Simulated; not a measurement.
# V2Cl6, a composed functional: a self-consistent calculation at fixed positions

Program: an electronic-structure code (development build), plane waves with its own PAW datasets. The cell is a known structure type with other elements put in, at an estimated volume. It was generated, and needn't be a real material.

## Input

Lengths are in Å, energies in eV and positions fractional. Keys for the starting density, mixing and convergence are left out.

```yaml
crystal:
  lattice:
    - [5.9899479, 0.0, 0.0]
    - [-2.99497345, 5.18744801, 0.0]
    - [-2.99497345, 1.72914531, 5.67027818]
  atoms:
    - { symbol: V, position: [0.0, 0.0, 0.0] }
    - { symbol: V, position: [0.5, 0.5, 0.5] }
    - { symbol: Cl, position: [0.91, 0.75, 0.75] }
    - { symbol: Cl, position: [0.25, 0.41, 0.75] }
    - { symbol: Cl, position: [0.59, 0.09, 0.75] }
    - { symbol: Cl, position: [0.09, 0.25, 0.25] }
    - { symbol: Cl, position: [0.75, 0.59, 0.25] }
    - { symbol: Cl, position: [0.41, 0.91, 0.25] }
kpoints:
  mp_grid: { grid: [4, 4, 3], shift: [0.0, 0.0, 0.0] }
magnetization:
  spin_polarized: false
scf:
  occupations: { method: fermi_dirac }
  lower_state_search: "off"
hamiltonian:
  pseudopotentials: { kind: paw }
  xc:
    exchange: { pbe: { weight: 1.0, kappa: 0.608, mu: 0.2496 } }
    correlation: pbe
basis:
  ecutwfc: 420
```

## Result

- Free energy: -12343.2079 eV per cell, -1542.9010 eV per atom (its zero depends on the PAW datasets)
- Energy extrapolated to zero smearing: -12342.9835 eV per cell
- Valence electrons: 68
- k-points at the start of the run: 17
- Spin: not polarised

Electrons near each atom are the smooth valence density's integral over a sphere (radii in Å: V 1.40, Cl 1.28). The spheres may overlap, only waves up to 11 Å⁻¹ are summed, and the values aren't ionic charges.

| Atom | Electrons |
|---|---|
| V 1 | 11.96 |
| V 2 | 11.96 |
| Cl 3 | 6.20 |
| Cl 4 | 6.20 |
| Cl 5 | 6.20 |
| Cl 6 | 6.20 |
| Cl 7 | 6.20 |
| Cl 8 | 6.20 |

Long-wave Fourier components of the smooth valence density, as the integral over the cell of the density times exp(-iG·r), in electrons:

| h k l | d, Å | Re | Im |
|---|---|---|---|
| 0 1 1 | 4.429 | 20.9 | 0.00 |
| 1 0 -1 | 4.429 | 20.9 | 0.00 |
| 1 -1 0 | 4.429 | 20.9 | 0.00 |
| 0 1 -1 | 3.289 | 16.8 | 0.00 |
| 1 0 1 | 3.289 | 16.8 | 0.00 |
| 1 -1 -2 | 3.289 | 16.8 | 0.00 |
| 1 1 0 | 2.995 | 6.09 | 0.00 |
| 1 -2 -1 | 2.995 | 6.08 | 0.00 |
| 2 -1 -1 | 2.995 | 6.08 | 0.00 |
| 0 0 2 | 2.835 | -3.36 | 0.00 |
| 1 1 -1 | 2.648 | 14.8 | 0.00 |
| 1 -2 0 | 2.648 | -14.8 | 0.00 |
| 1 1 1 | 2.648 | -14.8 | 0.00 |
| 1 -2 -2 | 2.648 | 14.8 | 0.00 |

This state isn't known to be the ground state.
